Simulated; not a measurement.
# Ga2Mo6, r2SCAN: a self-consistent calculation at fixed positions

Program: an electronic-structure code (development build), plane waves with its own PAW datasets. The cell matches entry 4003974 of the Crystallography Open Database, at 1.028 times its volume per atom.

## Input

Lengths are in Å, energies in eV and positions fractional. Keys for the starting density, mixing and convergence are left out.

```yaml
crystal:
  lattice:
    - [4.98523993, 0.0, 0.0]
    - [0.0, 4.98523993, 0.0]
    - [0.0, 0.0, 4.98523993]
  atoms:
    - { symbol: Ga, position: [0.0, 0.0, 0.0] }
    - { symbol: Ga, position: [0.5, 0.5, 0.5] }
    - { symbol: Mo, position: [0.25, 0.0, 0.5] }
    - { symbol: Mo, position: [0.5, 0.75, 0.0] }
    - { symbol: Mo, position: [0.75, 0.0, 0.5] }
    - { symbol: Mo, position: [0.5, 0.25, 0.0] }
    - { symbol: Mo, position: [0.0, 0.5, 0.75] }
    - { symbol: Mo, position: [0.0, 0.5, 0.25] }
kpoints:
  mp_grid: { grid: [4, 4, 4], shift: [0.0, 0.0, 0.0] }
magnetization:
  spin_polarized: false
scf:
  occupations: { method: methfessel_paxton, width: 0.1925 }
  lower_state_search: "off"
hamiltonian:
  pseudopotentials: { kind: paw }
  xc: r2scan
basis:
  ecutwfc: 500
```

## Result

- Free energy: -37387.4581 eV per cell, -4673.4323 eV per atom (its zero depends on the PAW datasets)
- Energy extrapolated to zero smearing: -37387.4594 eV per cell
- Valence electrons: 110
- k-points at the start of the run: 10
- Spin: not polarised

Electrons near each atom are the smooth valence density's integral over a sphere (radii in Å: Ga 1.40, Mo 1.40). The spheres may overlap, only waves up to 11 Å⁻¹ are summed, and the values aren't ionic charges.

| Atom | Electrons |
|---|---|
| Ga 1 | 12.55 |
| Ga 2 | 12.55 |
| Mo 3 | 12.76 |
| Mo 4 | 12.76 |
| Mo 5 | 12.76 |
| Mo 6 | 12.76 |
| Mo 7 | 12.76 |
| Mo 8 | 12.76 |

Long-wave Fourier components of the smooth valence density, as its integral over the cell times exp(-iG·r), in electrons:

| h k l | d, Å | Re | Im |
|---|---|---|---|
| 0 1 1 | 3.525 | 1.82 | 0.00 |
| 0 1 -1 | 3.525 | 1.82 | 0.00 |
| 1 0 1 | 3.525 | 1.82 | 0.00 |
| 1 0 -1 | 3.525 | 1.82 | 0.00 |
| 1 1 0 | 3.525 | 1.82 | 0.00 |
| 1 -1 0 | 3.525 | 1.82 | 0.00 |
| 0 0 2 | 2.493 | 28.6 | 0.00 |
| 0 2 0 | 2.493 | 28.6 | 0.00 |
| 2 0 0 | 2.493 | 28.6 | 0.00 |
| 0 1 2 | 2.229 | 20.7 | 0.00 |
| 0 1 -2 | 2.229 | 20.7 | 0.00 |
| 0 2 1 | 2.229 | -20.7 | 0.00 |
| 0 2 -1 | 2.229 | -20.7 | 0.00 |
| 1 0 2 | 2.229 | -20.7 | 0.00 |

This state isn't known to be the ground state.
